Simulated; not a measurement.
# FeAs, PBE +U: a self-consistent calculation at fixed positions

Program: an electronic-structure code (development build), plane waves with its own PAW datasets. The cell is a known structure type with other elements put in, at an estimated volume. It was generated, and needn't be a real material.

## Input

Lengths are in Å, energies in eV and positions fractional. Keys for the starting density, mixing and convergence are left out.

```yaml
crystal:
  lattice:
    - [0.0, 2.58881462, 2.58881462]
    - [2.58881462, 0.0, 2.58881462]
    - [2.58881462, 2.58881462, 0.0]
  atoms:
    - { symbol: Fe, position: [0.0, 0.0, 0.0], spin: 5.0 }
    - { symbol: As, position: [0.5, 0.5, 0.5] }
kpoints:
  mp_grid: { grid: [6, 6, 6], shift: [0.0, 0.0, 0.0] }
magnetization:
  spin_polarized: true
scf:
  occupations: { method: fermi_dirac }
hamiltonian:
  pseudopotentials: { kind: paw }
  xc: pbe
  hubbard:
    projectors: all-electron-ortho-atomic
    sites: [{ species: Fe, l: d, u_eff: 4.02 }]
basis:
  ecutwfc: 420
```

## Result

- Free energy: -9334.2384 eV per cell, -4667.1192 eV per atom (its zero depends on the PAW datasets)
- Energy extrapolated to zero smearing: -9334.2268 eV per cell
- Valence electrons: 31
- k-points at the start of the run: 112 (the crystal's symmetry wasn't imposed)
- Spin: collinear
- Total spin moment of the cell: about 3.0 μB

Electrons near each atom are the smooth valence density's integral over a sphere (radii in Å: Fe 1.40, As 1.40). The spheres may overlap, only waves up to 11 Å⁻¹ are summed, and the values aren't ionic charges. The spin moments are the program's own, from other spheres that don't overlap.

| Atom | Electrons | Spin moment, μB |
|---|---|---|
| Fe 1 | 15.32 | 3.19 |
| As 2 | 14.16 | -0.19 |

Eigenvalues of the Hubbard occupation matrices (spin up; spin down):

- Fe 1 3d: 0.94 0.95 0.99 0.99 0.99; 0.05 0.05 0.19 0.36 0.98

Long-wave Fourier components of the smooth valence density, as its integral over the cell times exp(-iG·r), in electrons:

| h k l | d, Å | Re | Im |
|---|---|---|---|
| 0 0 1 | 2.989 | 1.29 | 0.00 |
| 0 1 0 | 2.989 | 1.29 | 0.00 |
| 1 0 0 | 2.989 | 1.29 | 0.00 |
| 1 1 1 | 2.989 | 1.29 | 0.00 |
| 0 1 1 | 2.589 | 19.5 | 0.00 |
| 1 0 1 | 2.589 | 19.3 | 0.00 |
| 1 1 0 | 2.589 | 19.3 | 0.00 |
| 0 1 -1 | 1.831 | 14.2 | 0.00 |
| 1 0 -1 | 1.831 | 14.2 | 0.00 |
| 1 1 2 | 1.831 | 14.2 | 0.00 |
| 1 -1 0 | 1.831 | 14.2 | 0.00 |
| 1 2 1 | 1.831 | 14.2 | 0.00 |
| 2 1 1 | 1.831 | 14.2 | 0.00 |
| 0 1 2 | 1.561 | 1.14 | 0.00 |

This state isn't known to be the ground state.
